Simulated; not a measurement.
# HfFe3Si2, PBE: a self-consistent calculation at fixed positions

Program: an electronic-structure code (development build), plane waves with its own PAW datasets. The cell is a known structure type with other elements put in, at an estimated volume. It was generated, and needn't be a real material.

## Input

Lengths are in Å, energies in eV and positions fractional. Keys for the starting density, mixing and convergence are left out.

```yaml
crystal:
  lattice:
    - [2.700724, 4.677786, 0.0]
    - [-2.700724, 4.677786, 0.0]
    - [0.0, 0.0, 3.204937]
  atoms:
    - { symbol: Hf, position: [0.0, 0.0, 0.0] }
    - { symbol: Fe, position: [0.5, 0.5, 0.5] }
    - { symbol: Fe, position: [0.5, 0.0, 0.5] }
    - { symbol: Fe, position: [0.0, 0.5, 0.5] }
    - { symbol: Si, position: [0.3333, 0.3334, 0.0] }
    - { symbol: Si, position: [0.6666, 0.6667, 0.0] }
kpoints:
  mp_grid: { grid: [4, 4, 6], shift: [0.0, 0.0, 0.5] }
magnetization:
  spin_polarized: false
scf:
  occupations: { method: fermi_dirac, width: 0.0234 }
  lower_state_search: "off"
hamiltonian:
  pseudopotentials: { kind: paw }
  xc: pbe
basis:
  ecutwfc: 420
```

## Result

- Free energy: -30436.4852 eV per cell, -5072.7475 eV per atom (its zero depends on the PAW datasets)
- Energy extrapolated to zero smearing: -30436.4798 eV per cell
- Valence electrons: 82
- k-points at the start of the run: 21
- Spin: not polarised

Electrons near each atom are the smooth valence density's integral over a sphere (radii in Å: Hf 1.40, Fe 1.40, Si 1.40). The spheres may overlap, only waves up to 11 Å⁻¹ are summed, and the values aren't ionic charges.

| Atom | Electrons |
|---|---|
| Hf 1 | 23.71 |
| Fe 2 | 16.35 |
| Fe 3 | 16.35 |
| Fe 4 | 16.35 |
| Si 5 | 4.31 |
| Si 6 | 4.31 |

Long-wave Fourier components of the smooth valence density, as its integral over the cell times exp(-iG·r), in electrons:

| h k l | d, Å | Re | Im |
|---|---|---|---|
| 0 1 0 | 4.678 | 5.30 | 0.00 |
| 1 0 0 | 4.678 | 5.30 | 0.00 |
| 1 1 0 | 4.678 | 5.30 | 0.00 |
| 0 0 1 | 3.205 | -15.2 | 0.00 |
| 1 -1 0 | 2.701 | 6.78 | 0.00 |
| 1 2 0 | 2.701 | 6.78 | 0.00 |
| 2 1 0 | 2.701 | 6.78 | 0.00 |
| 0 1 1 | 2.644 | 25.6 | 0.00 |
| 0 1 -1 | 2.644 | 25.6 | 0.00 |
| 1 0 1 | 2.644 | 25.6 | 0.00 |
| 1 0 -1 | 2.644 | 25.6 | 0.00 |
| 1 1 1 | 2.644 | 25.6 | 0.00 |
| 1 1 -1 | 2.644 | 25.6 | 0.00 |
| 0 2 0 | 2.339 | 42.7 | 0.00 |

This state isn't known to be the ground state.
